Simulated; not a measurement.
# SiBa, PBE: a self-consistent calculation at fixed positions

Program: an electronic-structure code (development build), plane waves with its own PAW datasets. The cell is a known structure type with other elements put in, then strained and with its atoms displaced. It was generated, and needn't be a real material.

## Input

Lengths are in Å, energies in eV and positions fractional. Keys for the starting density, mixing and convergence are left out.

```yaml
crystal:
  lattice:
    - [3.592509, 0.016282, 0.012303]
    - [0.016282, 3.615777, -0.040653]
    - [0.012303, -0.040653, 3.577158]
  atoms:
    - { symbol: Si, position: [0.489595, 0.499973, 0.500588] }
    - { symbol: Ba, position: [0.988495, 0.978314, 0.995288] }
kpoints:
  mp_grid: { grid: [5, 5, 5], shift: [0.5, 0.5, 0.0] }
magnetization:
  spin_polarized: false
scf:
  occupations: { method: fermi_dirac }
  lower_state_search: "off"
hamiltonian:
  pseudopotentials: { kind: paw }
  xc: pbe
basis:
  ecutwfc: 420
```

## Result

- Free energy: -6584.6718 eV per cell, -3292.3359 eV per atom (its zero depends on the PAW datasets)
- Energy extrapolated to zero smearing: -6584.6487 eV per cell
- Valence electrons: 14
- k-points at the start of the run: 63
- Spin: not polarised

Electrons near each atom are the smooth valence density's integral over a sphere (radii in Å: Si 1.40, Ba 1.40). The spheres may overlap, only waves up to 11 Å⁻¹ are summed, and the values aren't ionic charges.

| Atom | Electrons |
|---|---|
| Si 1 | 3.18 |
| Ba 2 | 7.59 |

Long-wave Fourier components of the smooth valence density, as its integral over the cell times exp(-iG·r), in electrons:

| h k l | d, Å | Re | Im |
|---|---|---|---|
| 0 1 0 | 3.615 | 2.88 | 0.63 |
| 1 0 0 | 3.592 | 2.89 | 0.22 |
| 0 0 1 | 3.576 | 2.88 | 0.14 |
| 0 1 -1 | 2.572 | 2.97 | 0.25 |
| 1 1 0 | 2.560 | 2.89 | 0.52 |
| 1 0 1 | 2.543 | 2.87 | 0.27 |
| 1 -1 0 | 2.537 | 2.86 | -0.10 |
| 1 0 -1 | 2.526 | 2.81 | 0.14 |
| 0 1 1 | 2.514 | 2.74 | 0.36 |
| 1 1 -1 | 2.093 | 1.21 | 0.23 |
| 1 -1 1 | 2.090 | 1.22 | -0.05 |
| 1 1 1 | 2.071 | 1.15 | 0.29 |
| 1 -1 -1 | 2.049 | 1.14 | -0.12 |
| 0 2 0 | 1.808 | 0.33 | 0.11 |

This state isn't known to be the ground state.
